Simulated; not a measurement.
# Cu2Ga2Se4, revPBE: a self-consistent calculation at fixed positions

Program: an electronic-structure code (development build), plane waves with its own PAW datasets. The cell matches entry 1563485 of the Crystallography Open Database, at 1.030 times its volume per atom.

## Input

Lengths are in Å, energies in eV and positions fractional. Keys for the starting density, mixing and convergence are left out.

```yaml
crystal:
  lattice:
    - [0.0, 5.674697, 0.0]
    - [5.674697, 0.0, 0.0]
    - [2.837348, 2.837348, -5.567547]
  atoms:
    - { symbol: Cu, position: [0.0, 0.0, 0.0] }
    - { symbol: Cu, position: [0.75, 0.25, 0.5] }
    - { symbol: Ga, position: [0.5, 0.5, 0.0] }
    - { symbol: Ga, position: [0.25, 0.75, 0.5] }
    - { symbol: Se, position: [0.375, 0.37562, 0.75] }
    - { symbol: Se, position: [0.62438, 0.125, 0.25] }
    - { symbol: Se, position: [0.875, 0.87438, 0.75] }
    - { symbol: Se, position: [0.12562, 0.625, 0.25] }
kpoints:
  mp_grid: { grid: [4, 4, 3], shift: [0.5, 0.5, 0.0] }
magnetization:
  spin_polarized: true
  magnetic_field: 8.07
scf:
  occupations: { method: fermi_dirac }
hamiltonian:
  pseudopotentials: { kind: paw }
  xc: revpbe
total_charge: -1
basis:
  ecutwfc: 420
```

## Result

- Free energy: -42719.2408 eV per cell, -5339.9051 eV per atom (its zero depends on the PAW datasets)
- Energy extrapolated to zero smearing: -42719.1927 eV per cell
- Valence electrons: 129
- k-points at the start of the run: 16
- Spin: collinear, with every site's spin moment under 0.01 μB

Electrons near each atom are the smooth valence density's integral over a sphere (radii in Å: Cu 1.40, Ga 1.40, Se 1.40). The spheres may overlap, only waves up to 11 Å⁻¹ are summed, and the values aren't ionic charges.

| Atom | Electrons |
|---|---|
| Cu 1 | 18.56 |
| Cu 2 | 18.56 |
| Ga 3 | 12.15 |
| Ga 4 | 12.15 |
| Se 5 | 15.20 |
| Se 6 | 15.20 |
| Se 7 | 15.20 |
| Se 8 | 15.20 |

Long-wave Fourier components of the smooth valence density, as its integral over the cell times exp(-iG·r), in electrons:

| h k l | d, Å | Re | Im |
|---|---|---|---|
| 0 1 0 | 5.056 | 5.95 | -5.95 |
| 0 1 1 | 5.056 | 5.95 | 5.95 |
| 1 0 0 | 5.056 | 5.95 | 5.95 |
| 1 0 1 | 5.056 | 5.95 | -5.95 |
| 1 1 0 | 3.255 | 49.1 | 45.9 |
| 1 1 2 | 3.255 | 49.1 | -45.9 |
| 1 -1 1 | 3.255 | 49.1 | 45.9 |
| 1 -1 -1 | 3.255 | 49.1 | -45.9 |
| 0 1 2 | 3.106 | 5.70 | -5.70 |
| 0 1 -1 | 3.106 | 5.70 | 5.70 |
| 1 0 2 | 3.106 | 5.70 | 5.70 |
| 1 0 -1 | 3.106 | 5.70 | -5.70 |
| 0 2 1 | 2.837 | 4.02 | 0.00 |
| 2 0 1 | 2.837 | 4.02 | 0.00 |

This state isn't known to be the ground state.
